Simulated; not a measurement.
# Ba2CoO6W, r2SCAN: a self-consistent calculation at fixed positions

Program: an electronic-structure code (development build), plane waves with its own PAW datasets. The cell is strained, with displaced atoms. It was generated, and needn't be a real material.

## Input

Lengths are in Å, energies in eV and positions fractional. Keys for the starting density, mixing and convergence are left out.

```yaml
crystal:
  lattice:
    - [0.035992, 4.211044, 4.262355]
    - [4.17126, 0.059268, 4.239078]
    - [4.184391, 4.200899, 0.046137]
  atoms:
    - { symbol: Ba, position: [0.268085, 0.240869, 0.247669] }
    - { symbol: Ba, position: [0.709609, 0.755123, 0.789097] }
    - { symbol: Co, position: [0.008737, 0.031589, 0.022467] }
    - { symbol: O, position: [0.723554, 0.234583, 0.314862] }
    - { symbol: O, position: [0.235131, 0.761291, 0.249253] }
    - { symbol: O, position: [0.256211, 0.719602, 0.789722] }
    - { symbol: O, position: [0.719856, 0.267572, 0.746993] }
    - { symbol: O, position: [0.299453, 0.230712, 0.73046] }
    - { symbol: O, position: [0.708286, 0.770167, 0.264627] }
    - { symbol: W, position: [0.50228, 0.533308, 0.478492] }
kpoints:
  mp_grid: { grid: [4, 4, 4], shift: [0.5, 0.5, 0.0] }
magnetization:
  spin_polarized: false
scf:
  occupations: { method: fermi_dirac }
  lower_state_search: "off"
hamiltonian:
  pseudopotentials: { kind: paw }
  xc: r2scan
basis:
  ecutwfc: 500
```

## Result

- Free energy: -30875.6879 eV per cell, -3087.5688 eV per atom (its zero depends on the PAW datasets)
- Energy extrapolated to zero smearing: -30875.6021 eV per cell
- Valence electrons: 87
- k-points at the start of the run: 32
- Spin: not polarised

Electrons near each atom are the smooth valence density's integral over a sphere (radii in Å: Ba 1.40, Co 1.39, O 0.95, W 1.40). The spheres may overlap, only waves up to 11 Å⁻¹ are summed, and the values aren't ionic charges.

| Atom | Electrons |
|---|---|
| Ba 1 | 7.36 |
| Ba 2 | 7.36 |
| Co 3 | 16.41 |
| O 4 | 5.70 |
| O 5 | 5.69 |
| O 6 | 5.62 |
| O 7 | 5.64 |
| O 8 | 5.65 |
| O 9 | 5.72 |
| W 10 | 12.72 |

Long-wave Fourier components of the smooth valence density, as its integral over the cell times exp(-iG·r), in electrons:

| h k l | d, Å | Re | Im |
|---|---|---|---|
| 1 1 1 | 4.890 | 2.20 | -4.75 |
| 1 0 0 | 4.834 | -2.58 | -0.98 |
| 0 0 1 | 4.819 | 3.98 | -3.18 |
| 0 1 0 | 4.798 | 5.61 | -0.92 |
| 1 1 0 | 4.227 | 22.6 | -3.61 |
| 1 0 1 | 4.176 | 22.5 | -5.62 |
| 0 1 1 | 4.160 | 22.5 | -3.08 |
| 2 1 1 | 2.995 | 16.6 | -8.00 |
| 1 2 1 | 2.973 | 14.7 | -9.51 |
| 1 1 2 | 2.964 | 16.1 | -3.77 |
| 1 0 -1 | 2.957 | 17.9 | -0.71 |
| 0 1 -1 | 2.946 | 15.5 | 2.92 |
| 1 -1 0 | 2.930 | 16.1 | 1.94 |
| 2 2 1 | 2.561 | 4.28 | -5.19 |

This state isn't known to be the ground state.
